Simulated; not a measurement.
# Br6Zr2Cs2, PBE: a self-consistent calculation at fixed positions

Program: an electronic-structure code (development build), plane waves with its own PAW datasets. The cell is a known structure type with other elements put in, at an estimated volume. It was generated, and needn't be a real material.

## Input

Lengths are in Å, energies in eV and positions fractional. Keys for the starting density, mixing and convergence are left out.

```yaml
crystal:
  lattice:
    - [3.796174, 6.575166, 0.0]
    - [-3.796174, 6.575166, 0.0]
    - [0.0, 0.0, 6.304149]
  atoms:
    - { symbol: Br, position: [0.163, 0.163, 0.25] }
    - { symbol: Br, position: [0.837, 0.326, 0.75] }
    - { symbol: Br, position: [0.674, 0.163, 0.25] }
    - { symbol: Br, position: [0.837, 0.837, 0.75] }
    - { symbol: Br, position: [0.163, 0.674, 0.25] }
    - { symbol: Br, position: [0.326, 0.837, 0.75] }
    - { symbol: Zr, position: [0.0, 0.0, 0.0] }
    - { symbol: Zr, position: [0.0, 0.0, 0.5] }
    - { symbol: Cs, position: [0.3333, 0.3334, 0.75] }
    - { symbol: Cs, position: [0.6666, 0.6667, 0.25] }
kpoints:
  mp_grid: { grid: [3, 3, 3], shift: [0.0, 0.0, 0.5] }
magnetization:
  spin_polarized: false
scf:
  occupations: { method: methfessel_paxton, width: 0.2325 }
  lower_state_search: "off"
hamiltonian:
  pseudopotentials: { kind: paw }
  xc: pbe
basis:
  ecutwfc: 420
```

## Result

- Free energy: -36421.0879 eV per cell, -3642.1088 eV per atom (its zero depends on the PAW datasets)
- Energy extrapolated to zero smearing: -36421.0744 eV per cell
- Valence electrons: 84
- k-points at the start of the run: 8
- Spin: not polarised

Electrons near each atom are the smooth valence density's integral over a sphere (radii in Å: Br 1.40, Zr 1.40, Cs 1.40). The spheres may overlap, only waves up to 11 Å⁻¹ are summed, and the values aren't ionic charges.

| Atom | Electrons |
|---|---|
| Br 1 | 6.20 |
| Br 2 | 6.20 |
| Br 3 | 6.20 |
| Br 4 | 6.20 |
| Br 5 | 6.20 |
| Br 6 | 6.20 |
| Zr 7 | 10.25 |
| Zr 8 | 10.25 |
| Cs 9 | 6.68 |
| Cs 10 | 6.68 |

Long-wave Fourier components of the smooth valence density, as its integral over the cell times exp(-iG·r), in electrons:

| h k l | d, Å | Re | Im |
|---|---|---|---|
| 0 1 0 | 6.575 | 20.1 | 0.00 |
| 1 0 0 | 6.575 | 20.1 | 0.00 |
| 1 1 0 | 6.575 | 20.1 | 0.00 |
| 0 1 1 | 4.551 | 1.32 | 0.00 |
| 0 1 -1 | 4.551 | -1.32 | 0.00 |
| 1 0 1 | 4.551 | 1.32 | 0.00 |
| 1 0 -1 | 4.551 | -1.32 | 0.00 |
| 1 1 1 | 4.551 | -1.33 | 0.00 |
| 1 1 -1 | 4.551 | 1.33 | 0.00 |
| 1 -1 0 | 3.796 | 15.7 | 0.01 |
| 1 2 0 | 3.796 | 15.7 | 0.00 |
| 2 1 0 | 3.796 | 15.7 | 0.00 |
| 0 2 0 | 3.288 | -0.25 | 0.00 |
| 2 0 0 | 3.288 | -0.25 | 0.00 |

This state isn't known to be the ground state.
